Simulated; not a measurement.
# Ag2La2Sb4, PBEsol: a self-consistent calculation at fixed positions

Program: an electronic-structure code (development build), plane waves with its own PAW datasets. The cell is strained, with displaced atoms. It was generated, and needn't be a real material.

## Input

Lengths are in Å, energies in eV and positions fractional. Keys for the starting density, mixing and convergence are left out.

```yaml
crystal:
  lattice:
    - [4.276991, 0.000161, -0.001282]
    - [0.000161, 4.275898, -0.000961]
    - [-0.003172, -0.002379, 10.581476]
  atoms:
    - { symbol: Ag, position: [0.810737, 0.254431, 0.994735] }
    - { symbol: Ag, position: [0.245775, 0.719455, 0.997289] }
    - { symbol: La, position: [0.220539, 0.169499, 0.796238] }
    - { symbol: La, position: [0.762877, 0.760708, 0.218149] }
    - { symbol: Sb, position: [0.314458, 0.305128, 0.338212] }
    - { symbol: Sb, position: [0.685783, 0.72799, 0.697962] }
    - { symbol: Sb, position: [0.714543, 0.263245, 0.533192] }
    - { symbol: Sb, position: [0.281216, 0.658562, 0.491149] }
kpoints:
  mp_grid: { grid: [4, 4, 2], shift: [0.0, 0.0, 0.0] }
magnetization:
  spin_polarized: false
scf:
  occupations: { method: fermi_dirac, width: 0.012 }
  lower_state_search: "off"
hamiltonian:
  pseudopotentials: { kind: paw }
  xc: pbesol
basis:
  ecutwfc: 420
```

## Result

- Free energy: -52994.8058 eV per cell, -6624.3507 eV per atom (its zero depends on the PAW datasets)
- Energy extrapolated to zero smearing: -52994.8043 eV per cell
- Valence electrons: 120
- k-points at the start of the run: 20
- Spin: not polarised

Electrons near each atom are the smooth valence density's integral over a sphere (radii in Å: Ag 1.40, La 1.40, Sb 1.40). The spheres may overlap, only waves up to 11 Å⁻¹ are summed, and the values aren't ionic charges.

| Atom | Electrons |
|---|---|
| Ag 1 | 18.13 |
| Ag 2 | 18.11 |
| La 3 | 8.37 |
| La 4 | 8.24 |
| Sb 5 | 13.72 |
| Sb 6 | 13.42 |
| Sb 7 | 13.46 |
| Sb 8 | 13.72 |

Long-wave Fourier components of the smooth valence density, as its integral over the cell times exp(-iG·r), in electrons:

| h k l | d, Å | Re | Im |
|---|---|---|---|
| 0 0 1 | 10.582 | 1.32 | 4.25 |
| 0 0 2 | 5.291 | 27.7 | 2.83 |
| 1 0 0 | 4.277 | -5.74 | -1.15 |
| 0 1 0 | 4.276 | -12.2 | -0.74 |
| 1 0 -1 | 3.966 | 23.9 | 0.76 |
| 0 1 -1 | 3.965 | 12.0 | -1.38 |
| 1 0 1 | 3.965 | 4.80 | 0.77 |
| 0 1 1 | 3.964 | 1.54 | 6.99 |
| 0 0 3 | 3.527 | 21.6 | 0.68 |
| 1 0 -2 | 3.327 | -16.8 | -5.51 |
| 0 1 -2 | 3.326 | -22.1 | -3.97 |
| 1 0 2 | 3.325 | 27.4 | -5.12 |
| 0 1 2 | 3.325 | 5.12 | -6.72 |
| 1 1 0 | 3.024 | 19.9 | 1.80 |

This state isn't known to be the ground state.
